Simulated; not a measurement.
# Be2Se2, PBE: a self-consistent calculation at fixed positions

Program: an electronic-structure code (development build), plane waves with its own PAW datasets. The cell is strained, with displaced atoms. It was generated, and needn't be a real material.

## Input

Lengths are in Å, energies in eV and positions fractional. Keys for the starting density, mixing and convergence are left out.

```yaml
crystal:
  lattice:
    - [-2.483021, 0.003423, 2.501057]
    - [2.448997, 0.011375, 2.467032]
    - [0.007952, 5.019098, 0.014798]
  atoms:
    - { symbol: Be, position: [0.982736, 0.049422, 0.976203] }
    - { symbol: Be, position: [0.512842, 0.470962, 0.454817] }
    - { symbol: Se, position: [0.98553, 0.501968, 0.261922] }
    - { symbol: Se, position: [0.466443, 0.003252, 0.770592] }
kpoints:
  mp_grid: { grid: [5, 5, 4], shift: [0.5, 0.0, 0.0] }
magnetization:
  spin_polarized: false
scf:
  occupations: { method: fermi_dirac }
  lower_state_search: "off"
hamiltonian:
  pseudopotentials: { kind: paw }
  xc: pbe
basis:
  ecutwfc: 420
```

## Result

- Free energy: -11125.7934 eV per cell, -2781.4484 eV per atom (its zero depends on the PAW datasets)
- Energy extrapolated to zero smearing: -11125.7934 eV per cell
- Valence electrons: 36
- k-points at the start of the run: 51
- Spin: not polarised

Electrons near each atom are the smooth valence density's integral over a sphere (radii in Å: Be 1.31, Se 1.40). The spheres may overlap, only waves up to 11 Å⁻¹ are summed, and the values aren't ionic charges.

| Atom | Electrons |
|---|---|
| Be 1 | 2.59 |
| Be 2 | 2.55 |
| Se 3 | 15.49 |
| Se 4 | 15.39 |

Long-wave Fourier components of the smooth valence density, as its integral over the cell times exp(-iG·r), in electrons:

| h k l | d, Å | Re | Im |
|---|---|---|---|
| 0 0 1 | 5.019 | 0.79 | -0.21 |
| 1 0 0 | 3.524 | 0.22 | -1.26 |
| 0 1 0 | 3.476 | -0.03 | -0.50 |
| 1 0 1 | 2.887 | 2.08 | -21.1 |
| 1 0 -1 | 2.882 | -4.33 | 20.4 |
| 0 1 1 | 2.866 | 3.49 | 21.2 |
| 0 1 -1 | 2.849 | 2.78 | -21.3 |
| 0 0 2 | 2.510 | -18.2 | 4.19 |
| 1 1 0 | 2.484 | -18.2 | -2.60 |
| 1 -1 0 | 2.466 | -18.1 | -3.12 |
| 1 1 1 | 2.231 | 0.48 | -0.06 |
| 1 1 -1 | 2.221 | -1.36 | -0.38 |
| 1 -1 -1 | 2.216 | -1.49 | -0.28 |
| 1 -1 1 | 2.210 | 0.62 | 0.16 |

This state isn't known to be the ground state.
